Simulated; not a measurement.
# Sb4As2O6Cl4, r2SCAN: a self-consistent calculation at fixed positions

Program: an electronic-structure code (development build), plane waves with its own PAW datasets. The cell is a known structure type with other elements put in, then strained and with its atoms displaced. It was generated, and needn't be a real material.

## Input

Lengths are in Å, energies in eV and positions fractional. Keys for the starting density, mixing and convergence are left out.

```yaml
crystal:
  lattice:
    - [6.355507, -0.038681, -0.016144]
    - [-0.033341, 5.415009, 0.033252]
    - [-0.134361, 0.056602, 9.153695]
  atoms:
    - { symbol: Sb, position: [0.287472, 0.256817, 0.443972] }
    - { symbol: Sb, position: [0.712883, 0.747727, 0.557976] }
    - { symbol: Sb, position: [0.529241, 0.248948, 0.838039] }
    - { symbol: Sb, position: [0.474827, 0.744452, 0.160184] }
    - { symbol: As, position: [0.776137, 0.254067, 0.311476] }
    - { symbol: As, position: [0.228718, 0.753618, 0.688298] }
    - { symbol: O, position: [0.743163, 0.244271, 0.118425] }
    - { symbol: O, position: [0.259022, 0.746025, 0.878229] }
    - { symbol: O, position: [0.593589, 0.016985, 0.352427] }
    - { symbol: O, position: [0.401144, 0.517714, 0.649461] }
    - { symbol: O, position: [0.410624, 0.987057, 0.64547] }
    - { symbol: O, position: [0.594321, 0.478046, 0.350378] }
    - { symbol: Cl, position: [0.244495, 0.253521, 0.101744] }
    - { symbol: Cl, position: [0.764139, 0.747955, 0.898292] }
    - { symbol: Cl, position: [0.885561, 0.250422, 0.656899] }
    - { symbol: Cl, position: [0.119963, 0.75668, 0.344386] }
kpoints:
  mp_grid: { grid: [3, 4, 2], shift: [0.0, 0.5, 0.0] }
magnetization:
  spin_polarized: false
scf:
  occupations: { method: fermi_dirac, width: 0.0298 }
  lower_state_search: "off"
hamiltonian:
  pseudopotentials: { kind: paw }
  xc: r2scan
basis:
  ecutwfc: 500
```

## Result

- Free energy: -43466.5386 eV per cell, -2716.6587 eV per atom (its zero depends on the PAW datasets)
- Energy extrapolated to zero smearing: -43466.5277 eV per cell
- Valence electrons: 154
- k-points at the start of the run: 12
- Spin: not polarised

Electrons near each atom are the smooth valence density's integral over a sphere (radii in Å: Sb 1.40, As 1.40, O 0.95, Cl 1.28). The spheres may overlap, only waves up to 11 Å⁻¹ are summed, and the values aren't ionic charges.

| Atom | Electrons |
|---|---|
| Sb 1 | 12.64 |
| Sb 2 | 12.64 |
| Sb 3 | 12.59 |
| Sb 4 | 12.58 |
| As 5 | 15.48 |
| As 6 | 15.59 |
| O 7 | 5.62 |
| O 8 | 5.65 |
| O 9 | 5.73 |
| O 10 | 5.76 |
| O 11 | 5.76 |
| O 12 | 5.77 |
| Cl 13 | 6.11 |
| Cl 14 | 6.11 |
| Cl 15 | 6.16 |
| Cl 16 | 6.16 |

Long-wave Fourier components of the smooth valence density, as its integral over the cell times exp(-iG·r), in electrons:

| h k l | d, Å | Re | Im |
|---|---|---|---|
| 0 0 1 | 9.153 | -23.8 | 0.29 |
| 1 0 0 | 6.354 | -36.5 | 0.09 |
| 0 1 0 | 5.414 | -0.93 | -0.28 |
| 1 0 -1 | 5.262 | -18.3 | 0.52 |
| 1 0 1 | 5.178 | 13.8 | 0.33 |
| 0 1 1 | 4.685 | -18.3 | 0.77 |
| 0 1 -1 | 4.635 | 18.3 | -0.44 |
| 0 0 2 | 4.576 | -16.3 | -0.34 |
| 1 -1 0 | 4.146 | -14.0 | 0.34 |
| 1 1 0 | 4.097 | 14.6 | 0.20 |
| 1 -1 -1 | 3.806 | -19.5 | 0.70 |
| 1 -1 1 | 3.748 | 3.57 | -0.37 |
| 1 0 -2 | 3.744 | 14.4 | -0.65 |
| 1 1 -1 | 3.742 | 19.8 | 0.67 |

This state isn't known to be the ground state.
